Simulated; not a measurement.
# Si11Ni2, PBE: a self-consistent calculation at fixed positions

Program: an electronic-structure code (development build), plane waves with its own PAW datasets. The cell is a known structure type with other elements put in, then strained and with its atoms displaced. It was generated, and needn't be a real material.

## Input

Lengths are in Å, energies in eV and positions fractional. Keys for the starting density, mixing and convergence are left out.

```yaml
crystal:
  lattice:
    - [3.701376, 0.034986, -0.006206]
    - [1.739538, -12.270198, -0.282684]
    - [0.006348, -0.090019, -3.768504]
  atoms:
    - { symbol: Si, position: [0.407844, 0.185283, 0.00201] }
    - { symbol: Si, position: [0.577237, 0.817025, 0.991809] }
    - { symbol: Si, position: [0.449137, 0.094546, 0.479241] }
    - { symbol: Si, position: [0.537312, 0.911529, 0.48871] }
    - { symbol: Si, position: [0.245404, 0.540782, 0.988791] }
    - { symbol: Si, position: [0.792435, 0.448225, 0.012881] }
    - { symbol: Ni, position: [0.10772, 0.733911, 0.994663] }
    - { symbol: Ni, position: [0.844142, 0.266397, 0.98841] }
    - { symbol: Si, position: [0.997726, 0.993642, 0.987719] }
    - { symbol: Si, position: [0.093672, 0.814918, 0.487599] }
    - { symbol: Si, position: [0.928462, 0.190862, 0.50101] }
    - { symbol: Si, position: [0.317983, 0.362734, 0.509401] }
    - { symbol: Si, position: [0.713735, 0.629482, 0.48364] }
kpoints:
  mp_grid: { grid: [5, 2, 5], shift: [0.0, 0.5, 0.0] }
magnetization:
  spin_polarized: false
scf:
  occupations: { method: fermi_dirac }
  lower_state_search: "off"
hamiltonian:
  pseudopotentials: { kind: paw }
  xc: pbe
basis:
  ecutwfc: 420
```

## Result

- Free energy: -18664.2319 eV per cell, -1435.7101 eV per atom (its zero depends on the PAW datasets)
- Energy extrapolated to zero smearing: -18664.1507 eV per cell
- Valence electrons: 80
- k-points at the start of the run: 25
- Spin: not polarised

Electrons near each atom are the smooth valence density's integral over a sphere (radii in Å: Si 1.40, Ni 1.38). The spheres may overlap, only waves up to 11 Å⁻¹ are summed, and the values aren't ionic charges.

| Atom | Electrons |
|---|---|
| Si 1 | 4.55 |
| Si 2 | 4.42 |
| Si 3 | 4.41 |
| Si 4 | 4.40 |
| Si 5 | 3.74 |
| Si 6 | 3.82 |
| Ni 7 | 18.68 |
| Ni 8 | 18.85 |
| Si 9 | 3.13 |
| Si 10 | 4.39 |
| Si 11 | 4.45 |
| Si 12 | 3.10 |
| Si 13 | 3.03 |

Long-wave Fourier components of the smooth valence density, as its integral over the cell times exp(-iG·r), in electrons:

| h k l | d, Å | Re | Im |
|---|---|---|---|
| 0 1 0 | 12.276 | 0.08 | -0.41 |
| 0 2 0 | 6.138 | -31.3 | 0.72 |
| 0 3 0 | 4.092 | 3.46 | 0.50 |
| 0 0 1 | 3.765 | 28.1 | 1.19 |
| 1 0 0 | 3.670 | 17.6 | 2.59 |
| 1 1 0 | 3.650 | 16.6 | 2.68 |
| 0 1 1 | 3.648 | -4.63 | -0.19 |
| 0 1 -1 | 3.554 | -5.74 | 0.39 |
| 1 -1 0 | 3.396 | -22.1 | -3.77 |
| 1 2 0 | 3.349 | -22.2 | -3.32 |
| 0 2 1 | 3.279 | -25.3 | -1.15 |
| 0 2 -1 | 3.145 | -24.5 | 1.74 |
| 0 4 0 | 3.069 | 23.4 | 0.13 |
| 1 -2 0 | 2.982 | -13.6 | -2.03 |

This state isn't known to be the ground state.
